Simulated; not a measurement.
# P4Gd2Ni4, PBE: a self-consistent calculation at fixed positions

Program: an electronic-structure code (development build), plane waves with its own PAW datasets. The cell is a known structure type with other elements put in, at an estimated volume. It was generated, and needn't be a real material.

## Input

Lengths are in Å, energies in eV and positions fractional. Keys for the starting density, mixing and convergence are left out.

```yaml
crystal:
  lattice:
    - [0.0, 4.00015167, 0.0]
    - [8.00030335, 0.0, 0.0]
    - [2.00007533, 2.00007533, -4.80776853]
  atoms:
    - { symbol: P, position: [0.376, 0.188, 0.248] }
    - { symbol: P, position: [0.376, 0.688, 0.248] }
    - { symbol: P, position: [0.624, 0.312, 0.752] }
    - { symbol: P, position: [0.624, 0.812, 0.752] }
    - { symbol: Gd, position: [0.0, 0.0, 0.0], spin: 7.0 }
    - { symbol: Gd, position: [0.0, 0.5, 0.0], spin: -7.0 }
    - { symbol: Ni, position: [0.75, 0.125, 0.5], spin: 2.0 }
    - { symbol: Ni, position: [0.75, 0.625, 0.5], spin: -2.0 }
    - { symbol: Ni, position: [0.25, 0.375, 0.5], spin: 2.0 }
    - { symbol: Ni, position: [0.25, 0.875, 0.5], spin: -2.0 }
kpoints:
  mp_grid: { grid: [5, 3, 4], shift: [0.0, 0.5, 0.5] }
magnetization:
  spin_polarized: true
scf:
  occupations: { method: cold, width: 0.1328 }
hamiltonian:
  pseudopotentials: { kind: paw }
  xc: pbe
basis:
  ecutwfc: 420
```

## Result

- Free energy: -45056.0926 eV per cell, -4505.6093 eV per atom (its zero depends on the PAW datasets)
- Energy extrapolated to zero smearing: -45056.0955 eV per cell
- Valence electrons: 128
- k-points at the start of the run: 30
- Spin: collinear
- Total spin moment of the cell: about 0.0 μB

Electrons near each atom are the smooth valence density's integral over a sphere (radii in Å: P 1.39, Gd 1.40, Ni 1.38). The spheres may overlap, only waves up to 11 Å⁻¹ are summed, and the values aren't ionic charges. The spin moments are the program's own, from other spheres that don't overlap.

| Atom | Electrons | Spin moment, μB |
|---|---|---|
| P 1 | 4.81 | 0.00 |
| P 2 | 4.81 | 0.00 |
| P 3 | 4.81 | 0.00 |
| P 4 | 4.81 | 0.00 |
| Gd 5 | 15.76 | 6.92 |
| Gd 6 | 15.76 | -6.92 |
| Ni 7 | 17.87 | 0.01 |
| Ni 8 | 17.87 | -0.01 |
| Ni 9 | 17.87 | -0.01 |
| Ni 10 | 17.87 | 0.01 |

Long-wave Fourier components of the smooth valence density, as its integral over the cell times exp(-iG·r), in electrons:

| h k l | d, Å | Re | Im |
|---|---|---|---|
| 0 0 1 | 4.808 | -35.7 | 0.00 |
| 0 2 0 | 3.693 | 17.1 | 0.00 |
| 1 0 1 | 3.693 | 17.2 | 0.00 |
| 1 0 0 | 3.693 | 17.1 | 0.00 |
| 0 2 1 | 3.693 | 17.1 | 0.00 |
| 1 2 1 | 2.829 | -27.2 | 0.00 |
| 1 -2 0 | 2.829 | -27.2 | 0.00 |
| 0 2 -1 | 2.501 | 20.4 | 0.00 |
| 1 0 2 | 2.501 | 20.4 | 0.00 |
| 1 0 -1 | 2.501 | 20.4 | 0.00 |
| 0 2 2 | 2.501 | 20.4 | 0.00 |
| 1 2 0 | 2.438 | 65.4 | 0.00 |
| 1 -2 1 | 2.438 | 65.4 | 0.00 |
| 1 2 2 | 2.438 | 65.4 | 0.00 |

This state isn't known to be the ground state.
